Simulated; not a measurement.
# Mo4S8Ga, PBEsol: a self-consistent calculation at fixed positions

Program: an electronic-structure code (development build), plane waves with its own PAW datasets. The cell is a slab in vacuum. It was generated, and needn't be a real material.

## Input

Lengths are in Å, energies in eV and positions fractional. Keys for the starting density, mixing and convergence are left out.

```yaml
crystal:
  lattice:
    - [6.834895, 0.0, 0.0]
    - [-0.026521, -6.865878, 0.0]
    - [0.0, 0.0, 19.68068]
  atoms:
    - { symbol: Mo, position: [0.533704, 0.251084, 0.44956215] }
    - { symbol: Mo, position: [0.957229, 0.262312, 0.44899711] }
    - { symbol: Mo, position: [0.762623, 0.450943, 0.5506045] }
    - { symbol: Mo, position: [0.757502, 0.03729, 0.54842263] }
    - { symbol: S, position: [0.015652, 0.251545, 0.56810435] }
    - { symbol: S, position: [0.491222, 0.255467, 0.56739515] }
    - { symbol: S, position: [0.750709, 0.98239, 0.43220025] }
    - { symbol: S, position: [0.749781, 0.50909, 0.43594314] }
    - { symbol: S, position: [0.519056, 0.762995, 0.56738973] }
    - { symbol: S, position: [0.980042, 0.759989, 0.56404291] }
    - { symbol: S, position: [0.238145, 0.469063, 0.43189565] }
    - { symbol: S, position: [0.254619, 0.02495, 0.44024641] }
    - { symbol: Ga, position: [0.264303, 0.759468, 0.50092855] }
kpoints:
  mp_grid: { grid: [3, 3, 1], shift: [0.5, 0.0, 0.0] }
magnetization:
  spin_polarized: false
scf:
  occupations: { method: cold, width: 0.2268 }
  lower_state_search: "off"
hamiltonian:
  pseudopotentials: { kind: paw }
  xc: pbesol
efield:
  axis: 3
  dipole_correction: true
basis:
  ecutwfc: 420
```

## Result

- Free energy: -30418.7977 eV per cell, -2339.9075 eV per atom (its zero depends on the PAW datasets)
- Energy extrapolated to zero smearing: -30418.8084 eV per cell
- Valence electrons: 117
- k-points at the start of the run: 5
- Spin: not polarised

Electrons near each atom are the smooth valence density's integral over a sphere (radii in Å: Mo 1.40, S 1.32, Ga 1.40). The spheres may overlap, only waves up to 11 Å⁻¹ are summed, and the values aren't ionic charges.

| Atom | Electrons |
|---|---|
| Mo 1 | 12.88 |
| Mo 2 | 12.97 |
| Mo 3 | 12.98 |
| Mo 4 | 12.92 |
| S 5 | 5.62 |
| S 6 | 5.54 |
| S 7 | 5.49 |
| S 8 | 5.70 |
| S 9 | 5.38 |
| S 10 | 5.36 |
| S 11 | 5.37 |
| S 12 | 5.43 |
| Ga 13 | 12.42 |

Long-wave Fourier components of the smooth valence density, as the integral over the cell of the density times exp(-iG·r), in electrons:

| h k l | d, Å | Re | Im |
|---|---|---|---|
| 0 0 1 | 19.681 | -108 | 0.12 |
| 0 0 2 | 9.840 | 84.9 | -0.17 |
| 0 1 0 | 6.866 | 0.49 | -19.9 |
| 1 0 0 | 6.835 | 0.53 | 18.7 |
| 0 0 3 | 6.560 | -53.4 | 0.13 |
| 0 1 1 | 6.483 | -6.38 | 18.6 |
| 0 1 -1 | 6.483 | 5.23 | 17.5 |
| 1 0 1 | 6.457 | -5.93 | -16.7 |
| 1 0 -1 | 6.457 | 5.03 | -17.2 |
| 0 1 2 | 5.631 | 11.4 | -13.8 |
| 0 1 -2 | 5.631 | -9.79 | -11.8 |
| 1 0 2 | 5.614 | 10.3 | 11.5 |
| 1 0 -2 | 5.614 | -9.79 | 12.6 |
| 0 0 4 | 4.920 | 21.8 | -0.03 |

This state isn't known to be the ground state.
